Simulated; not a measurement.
# Si2Ir2Y, a composed functional: a self-consistent calculation at fixed positions

Program: an electronic-structure code (development build), plane waves with its own PAW datasets. The cell is a known structure type with other elements put in, at an estimated volume. It was generated, and needn't be a real material.

## Input

Lengths are in Å, energies in eV and positions fractional. Keys for the starting density, mixing and convergence are left out.

```yaml
crystal:
  lattice:
    - [0.0, 4.092523, 0.0]
    - [4.092523, 0.0, 0.0]
    - [2.046261, 2.046261, -5.034614]
  atoms:
    - { symbol: Si, position: [0.372, 0.372, 0.256] }
    - { symbol: Si, position: [0.628, 0.628, 0.744] }
    - { symbol: Ir, position: [0.75, 0.25, 0.5] }
    - { symbol: Ir, position: [0.25, 0.75, 0.5] }
    - { symbol: "Y", position: [0.0, 0.0, 0.0] }
kpoints:
  mp_grid: { grid: [3, 3, 2], shift: [0, 0, 0] }
magnetization:
  spin_polarized: false
scf:
  occupations: { method: fermi_dirac }
hamiltonian:
  pseudopotentials: { kind: paw }
  xc: { exchange: pbe, correlation: pbe, exx: { coeff: 0.056 } }
basis:
  ecutwfc: 420
```

## Result

The hybrid ran on the mesh above. Its free energy and density were then corrected to a 5×5×4 mesh, by adding the change that a PBE run showed between the two meshes.

- Free energy: -28996.7373 eV per cell, -5799.3475 eV per atom (its zero depends on the PAW datasets)
- Valence electrons: 53
- k-points at the start of the run: 8
- Spin: not polarised

Electrons near each atom are the smooth valence density's integral over a sphere (radii in Å: Si 1.40, Ir 1.40, Y 1.40). The spheres may overlap, only waves up to 11 Å⁻¹ are summed, and the values aren't ionic charges.

| Atom | Electrons |
|---|---|
| Si 1 | 4.03 |
| Si 2 | 4.03 |
| Ir 3 | 16.29 |
| Ir 4 | 16.29 |
| Y 5 | 8.82 |

Long-wave Fourier components of the smooth valence density, as its integral over the cell times exp(-iG·r), in electrons:

| h k l | d, Å | Re | Im |
|---|---|---|---|
| 0 0 1 | 5.035 | -19.9 | 0.00 |
| 0 1 0 | 3.791 | 4.10 | 0.00 |
| 0 1 1 | 3.791 | 4.10 | 0.00 |
| 1 0 0 | 3.791 | 4.10 | 0.00 |
| 1 0 1 | 3.791 | 4.10 | 0.00 |
| 1 1 1 | 2.894 | -12.4 | 0.00 |
| 1 -1 0 | 2.894 | -12.4 | 0.00 |
| 0 1 2 | 2.595 | 5.30 | 0.00 |
| 0 1 -1 | 2.595 | 5.30 | 0.00 |
| 1 0 2 | 2.595 | 5.30 | 0.00 |
| 1 0 -1 | 2.595 | 5.30 | 0.00 |
| 0 0 2 | 2.517 | 19.1 | 0.00 |
| 1 1 0 | 2.509 | 20.2 | 0.00 |
| 1 1 2 | 2.509 | 20.2 | 0.00 |

This state isn't known to be the ground state.
